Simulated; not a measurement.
# Hf8O16, r2SCAN +U: a self-consistent calculation at fixed positions

Program: an electronic-structure code (development build), plane waves with its own PAW datasets. The cell is a crystal's, with a point defect. It was generated, and needn't be a real material.

## Input

Lengths are in Å, energies in eV and positions fractional. Keys for the starting density, mixing and convergence are left out.

```yaml
crystal:
  lattice:
    - [0.0, 5.07532873, 5.07532873]
    - [5.07532873, 0.0, 5.07532873]
    - [5.07532873, 5.07532873, 0.0]
  atoms:
    - { symbol: Hf, position: [0.007480131, 0.007480131, 0.007480131] }
    - { symbol: Hf, position: [0.007480131, 0.007480131, 0.477559606] }
    - { symbol: Hf, position: [0.007480131, 0.477559606, 0.007480131] }
    - { symbol: Hf, position: [0.0, 0.5, 0.5] }
    - { symbol: Hf, position: [0.477559606, 0.007480131, 0.007480131] }
    - { symbol: Hf, position: [0.5, 0.0, 0.5] }
    - { symbol: Hf, position: [0.5, 0.5, 0.0] }
    - { symbol: Hf, position: [0.5, 0.5, 0.5] }
    - { symbol: O, position: [0.125, 0.125, 0.125] }
    - { symbol: O, position: [0.125, 0.125, 0.625] }
    - { symbol: O, position: [0.125, 0.625, 0.125] }
    - { symbol: O, position: [0.125, 0.625, 0.625] }
    - { symbol: O, position: [0.625, 0.125, 0.125] }
    - { symbol: O, position: [0.625, 0.125, 0.625] }
    - { symbol: O, position: [0.625, 0.625, 0.125] }
    - { symbol: O, position: [0.625, 0.625, 0.625] }
    - { symbol: O, position: [0.375, 0.375, 0.375] }
    - { symbol: O, position: [0.375, 0.375, 0.875] }
    - { symbol: O, position: [0.375, 0.875, 0.375] }
    - { symbol: O, position: [0.375, 0.875, 0.875] }
    - { symbol: O, position: [0.875, 0.375, 0.375] }
    - { symbol: O, position: [0.875, 0.375, 0.875] }
    - { symbol: O, position: [0.875, 0.875, 0.375] }
    - { symbol: O, position: [0.875, 0.875, 0.875], spin: 1.0 }
kpoints:
  mp_grid: { grid: [3, 3, 3], shift: [0.0, 0.0, 0.0] }
magnetization:
  spin_polarized: true
scf:
  occupations: { method: fermi_dirac }
hamiltonian:
  pseudopotentials: { kind: paw }
  xc: r2scan
  hubbard:
    projectors: all-electron-ortho-atomic
    sites: [{ species: O, l: p, u_eff: 6.26 }]
basis:
  ecutwfc: 500
total_charge: 1
```

## Result

- Free energy: -134984.9038 eV per cell, -5624.3710 eV per atom (its zero depends on the PAW datasets)
- Energy extrapolated to zero smearing: -134984.9038 eV per cell
- Valence electrons: 303
- k-points at the start of the run: 14 (the crystal's symmetry wasn't imposed)
- Spin: collinear

Electrons near each atom are the smooth valence density's integral over a sphere (radii in Å: Hf 1.40, O 0.95). The spheres may overlap, only waves up to 11 Å⁻¹ are summed, and the values aren't ionic charges. The spin moments are the program's own, from other spheres that don't overlap.

| Atom | Electrons | Spin moment, μB |
|---|---|---|
| Hf 1 | 23.96 | 0.00 |
| Hf 2 | 23.96 | 0.00 |
| Hf 3 | 23.96 | 0.00 |
| Hf 4 | 23.89 | 0.00 |
| Hf 5 | 23.96 | 0.00 |
| Hf 6 | 23.89 | 0.00 |
| Hf 7 | 23.89 | 0.00 |
| Hf 8 | 23.89 | 0.00 |
| O 9 | 6.06 | 0.01 |
| O 10 | 5.90 | 0.07 |
| O 11 | 5.91 | 0.00 |
| O 12 | 5.91 | 0.00 |
| O 13 | 5.91 | 0.00 |
| O 14 | 5.91 | 0.00 |
| O 15 | 5.90 | 0.07 |
| O 16 | 5.93 | 0.00 |
| O 17 | 5.93 | 0.01 |
| O 18 | 5.94 | 0.00 |
| O 19 | 5.95 | 0.00 |
| O 20 | 5.95 | 0.00 |
| O 21 | 5.95 | 0.00 |
| O 22 | 5.95 | 0.00 |
| O 23 | 5.94 | 0.00 |
| O 24 | 5.59 | 0.81 |

Long-wave Fourier components of the smooth valence density, as its integral over the cell times exp(-iG·r), in electrons:

| h k l | d, Å | Re | Im |
|---|---|---|---|
| 0 0 1 | 5.861 | -0.06 | -6.43 |
| 0 1 0 | 5.861 | -0.06 | -6.43 |
| 1 0 0 | 5.861 | -0.06 | -6.43 |
| 1 1 1 | 5.861 | 0.06 | -6.43 |
| 0 1 1 | 5.075 | 0.00 | -8.31 |
| 1 0 1 | 5.075 | 0.00 | -8.31 |
| 1 1 0 | 5.075 | 0.00 | -8.17 |
| 0 1 -1 | 3.589 | 0.43 | 0.00 |
| 1 0 -1 | 3.589 | 0.43 | 0.00 |
| 1 1 2 | 3.589 | -0.27 | 0.00 |
| 1 2 1 | 3.589 | -0.43 | 0.00 |
| 1 -1 0 | 3.589 | 0.27 | 0.00 |
| 2 1 1 | 3.589 | -0.43 | 0.00 |
| 0 1 2 | 3.061 | -0.57 | -1.85 |

This state isn't known to be the ground state.
